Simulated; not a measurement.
# O6Ba2Ir2, PBE: a self-consistent calculation at fixed positions

Program: an electronic-structure code (development build), plane waves with its own PAW datasets. The cell is a known structure type with other elements put in, at an estimated volume. It was generated, and needn't be a real material.

## Input

Lengths are in Å, energies in eV and positions fractional. Keys for the starting density, mixing and convergence are left out.

```yaml
crystal:
  lattice:
    - [2.815106, 4.875904, 0.0]
    - [-2.815106, 4.875904, 0.0]
    - [0.0, 0.0, 4.854673]
  atoms:
    - { symbol: O, position: [0.83333, 0.83333, 0.25] }
    - { symbol: O, position: [0.16667, 0.66666, 0.75] }
    - { symbol: O, position: [0.33334, 0.83333, 0.25] }
    - { symbol: O, position: [0.16667, 0.16667, 0.75] }
    - { symbol: O, position: [0.83333, 0.33334, 0.25] }
    - { symbol: O, position: [0.66666, 0.16667, 0.75] }
    - { symbol: Ba, position: [0.3333, 0.3334, 0.25] }
    - { symbol: Ba, position: [0.6666, 0.6667, 0.75] }
    - { symbol: Ir, position: [0.0, 0.0, 0.0] }
    - { symbol: Ir, position: [0.0, 0.0, 0.5] }
kpoints:
  mp_grid: { grid: [4, 4, 4], shift: [0.0, 0.0, 0.5] }
magnetization:
  spin_polarized: false
scf:
  occupations: { method: fermi_dirac }
  lower_state_search: "off"
hamiltonian:
  pseudopotentials: { kind: paw }
  xc: pbe
basis:
  ecutwfc: 420
```

## Result

- Free energy: -39174.8421 eV per cell, -3917.4842 eV per atom (its zero depends on the PAW datasets)
- Energy extrapolated to zero smearing: -39174.7552 eV per cell
- Valence electrons: 90
- k-points at the start of the run: 14
- Spin: not polarised

Electrons near each atom are the smooth valence density's integral over a sphere (radii in Å: O 0.95, Ba 1.40, Ir 1.40). The spheres may overlap, only waves up to 11 Å⁻¹ are summed, and the values aren't ionic charges.

| Atom | Electrons |
|---|---|
| O 1 | 5.68 |
| O 2 | 5.68 |
| O 3 | 5.68 |
| O 4 | 5.68 |
| O 5 | 5.68 |
| O 6 | 5.68 |
| Ba 7 | 7.39 |
| Ba 8 | 7.39 |
| Ir 9 | 16.83 |
| Ir 10 | 16.83 |

Long-wave Fourier components of the smooth valence density, as the integral over the cell of the density times exp(-iG·r), in electrons:

| h k l | d, Å | Re | Im |
|---|---|---|---|
| 0 1 0 | 4.876 | 26.0 | 0.00 |
| 1 0 0 | 4.876 | 26.0 | 0.00 |
| 1 1 0 | 4.876 | 26.0 | 0.00 |
| 0 1 1 | 3.440 | 0.91 | 0.00 |
| 0 1 -1 | 3.440 | -0.91 | 0.00 |
| 1 0 1 | 3.440 | 0.91 | 0.00 |
| 1 0 -1 | 3.440 | -0.91 | 0.00 |
| 1 1 1 | 3.440 | -0.91 | 0.00 |
| 1 1 -1 | 3.440 | 0.91 | 0.00 |
| 1 -1 0 | 2.815 | 15.8 | 0.00 |
| 1 2 0 | 2.815 | 15.8 | 0.00 |
| 2 1 0 | 2.815 | 15.8 | 0.00 |
| 0 2 0 | 2.438 | 2.11 | 0.00 |
| 2 0 0 | 2.438 | 2.11 | 0.00 |

This state isn't known to be the ground state.
